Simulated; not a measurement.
# Cu2Ba2, r2SCAN +U with spin-orbit coupling: a self-consistent calculation at fixed positions

Program: an electronic-structure code (development build), plane waves with its own PAW datasets. The cell is a known structure type with other elements put in, then strained and with its atoms displaced. It was generated, and needn't be a real material.

## Input

Lengths are in Å, energies in eV and positions fractional. Keys for the starting density, mixing and convergence are left out.

```yaml
crystal:
  lattice:
    - [4.826597, -0.04844, 0.024432]
    - [2.47096, -5.880715, -0.009097]
    - [-0.019833, -0.014534, -3.986145]
  atoms:
    - { symbol: Cu, position: [0.512393, 0.870125, 0.186906], spin: 1, spin_axis: [-0.00498, -0.00365, -0.99998] }
    - { symbol: Cu, position: [0.457727, 0.125502, 0.825256], spin: 1, spin_axis: [-0.00498, -0.00365, -0.99998] }
    - { symbol: Ba, position: [0.824133, 0.276774, 0.309019] }
    - { symbol: Ba, position: [0.129856, 0.730042, 0.771772] }
kpoints:
  mp_grid: { grid: [4, 3, 5], shift: [0.5, 0.0, 0.0] }
magnetization:
  noncollinear: true
  spin_orbit: true
scf:
  occupations: { method: fermi_dirac }
hamiltonian:
  pseudopotentials: { kind: paw_fr }
  xc: r2scan
  hubbard:
    projectors: all-electron-ortho-atomic
    sites: [{ species: Cu, l: d, u: 4.34, j: 0.54 }]
basis:
  ecutwfc: 500
```

## Result

- Free energy: -25159.8144 eV per cell, -6289.9536 eV per atom (its zero depends on the PAW datasets)
- Energy extrapolated to zero smearing: -25159.7650 eV per cell
- Valence electrons: 58
- k-points at the start of the run: 60
- Spin: spinor wavefunctions, with every site's spin moment under 0.01 μB

Electrons near each atom are the smooth valence density's integral over a sphere (radii in Å: Cu 1.40, Ba 1.40). The spheres may overlap, only waves up to 11 Å⁻¹ are summed, and the values aren't ionic charges.

| Atom | Electrons |
|---|---|
| Cu 1 | 18.67 |
| Cu 2 | 18.66 |
| Ba 3 | 7.40 |
| Ba 4 | 7.41 |

Eigenvalues of the Hubbard occupation matrices (spin and orbital together):

- Cu 1 3d: 0.99 0.99 0.99 0.99 0.99 0.99 0.99 0.99 0.99 0.99
- Cu 2 3d: 0.99 0.99 0.99 0.99 0.99 0.99 0.99 0.99 0.99 0.99

Long-wave Fourier components of the smooth valence density, as its integral over the cell times exp(-iG·r), in electrons:

| h k l | d, Å | Re | Im |
|---|---|---|---|
| 0 1 0 | 5.856 | 22.5 | 0.39 |
| 1 1 0 | 4.493 | -18.6 | -1.87 |
| 1 0 0 | 4.431 | -26.4 | -2.14 |
| 0 0 1 | 3.986 | 12.6 | -0.21 |
| 0 1 1 | 3.306 | 21.4 | 1.38 |
| 0 1 -1 | 3.284 | -3.22 | 1.24 |
| 1 2 0 | 3.065 | -9.41 | -1.04 |
| 1 -1 0 | 3.006 | -22.3 | -2.30 |
| 1 1 -1 | 2.992 | 9.51 | 2.34 |
| 1 0 -1 | 2.981 | -21.9 | -4.48 |
| 1 1 1 | 2.972 | -30.6 | -1.09 |
| 1 0 1 | 2.946 | -2.64 | -0.95 |
| 0 2 0 | 2.928 | -7.36 | 0.23 |
| 1 2 -1 | 2.430 | 24.4 | 4.51 |

This state isn't known to be the ground state.
